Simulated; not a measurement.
# O4Zr2, a composed functional: a self-consistent calculation at fixed positions

Program: an electronic-structure code (development build), plane waves with its own PAW datasets. The cell is strained, with displaced atoms. It was generated, and needn't be a real material.

## Input

Lengths are in Å, energies in eV and positions fractional. Keys for the starting density, mixing and convergence are left out.

```yaml
crystal:
  lattice:
    - [3.54055717, 0.02272545, -0.00921316]
    - [0.02272545, 3.54295449, 0.03235618]
    - [-0.01329227, 0.04668184, 5.08107221]
  atoms:
    - { symbol: O, position: [0.98795197, 0.48180791, 0.05538752] }
    - { symbol: O, position: [0.99054486, 0.50327148, 0.54917242] }
    - { symbol: O, position: [0.51115051, 0.98154733, 0.46180207] }
    - { symbol: O, position: [0.48998704, 0.99131422, 0.96063595] }
    - { symbol: Zr, position: [0.99150607, 0.03073844, 0.00247652] }
    - { symbol: Zr, position: [0.50146489, 0.51317378, 0.4980332] }
kpoints:
  mp_grid: { grid: [5, 5, 4], shift: [0.0, 0.0, 0.5] }
magnetization:
  spin_polarized: false
scf:
  occupations: { method: gaussian, width: 0.2994 }
  lower_state_search: "off"
hamiltonian:
  pseudopotentials: { kind: paw }
  xc: { exchange: r2scan, correlation: pbe }
basis:
  ecutwfc: 500
```

## Result

- Free energy: -10662.8009 eV per cell, -1777.1335 eV per atom (its zero depends on the PAW datasets)
- Energy extrapolated to zero smearing: -10662.8009 eV per cell
- Valence electrons: 48
- k-points at the start of the run: 50
- Spin: not polarised

Electrons near each atom are the smooth valence density's integral over a sphere (radii in Å: O 0.95, Zr 1.40). The spheres may overlap, only waves up to 11 Å⁻¹ are summed, and the values aren't ionic charges.

| Atom | Electrons |
|---|---|
| O 1 | 6.19 |
| O 2 | 6.12 |
| O 3 | 6.17 |
| O 4 | 6.12 |
| Zr 5 | 12.49 |
| Zr 6 | 12.41 |

Long-wave Fourier components of the smooth valence density, as its integral over the cell times exp(-iG·r), in electrons:

| h k l | d, Å | Re | Im |
|---|---|---|---|
| 0 0 1 | 5.080 | -0.08 | -0.40 |
| 0 1 0 | 3.542 | -0.09 | -0.38 |
| 1 0 0 | 3.540 | -0.01 | 1.15 |
| 0 1 1 | 2.931 | 11.4 | -2.27 |
| 1 0 -1 | 2.912 | 11.3 | -0.06 |
| 1 0 1 | 2.897 | 11.6 | -0.47 |
| 0 1 -1 | 2.881 | 11.5 | -2.58 |
| 0 0 2 | 2.540 | 23.9 | -1.19 |
| 1 1 0 | 2.520 | -6.73 | -2.70 |
| 1 -1 0 | 2.488 | -6.82 | 2.04 |
| 1 1 1 | 2.266 | -0.04 | -0.97 |
| 1 1 -1 | 2.250 | 0.27 | -0.93 |
| 1 -1 -1 | 2.249 | -0.46 | 0.42 |
| 1 -1 1 | 2.220 | 0.22 | 0.39 |

This state isn't known to be the ground state.
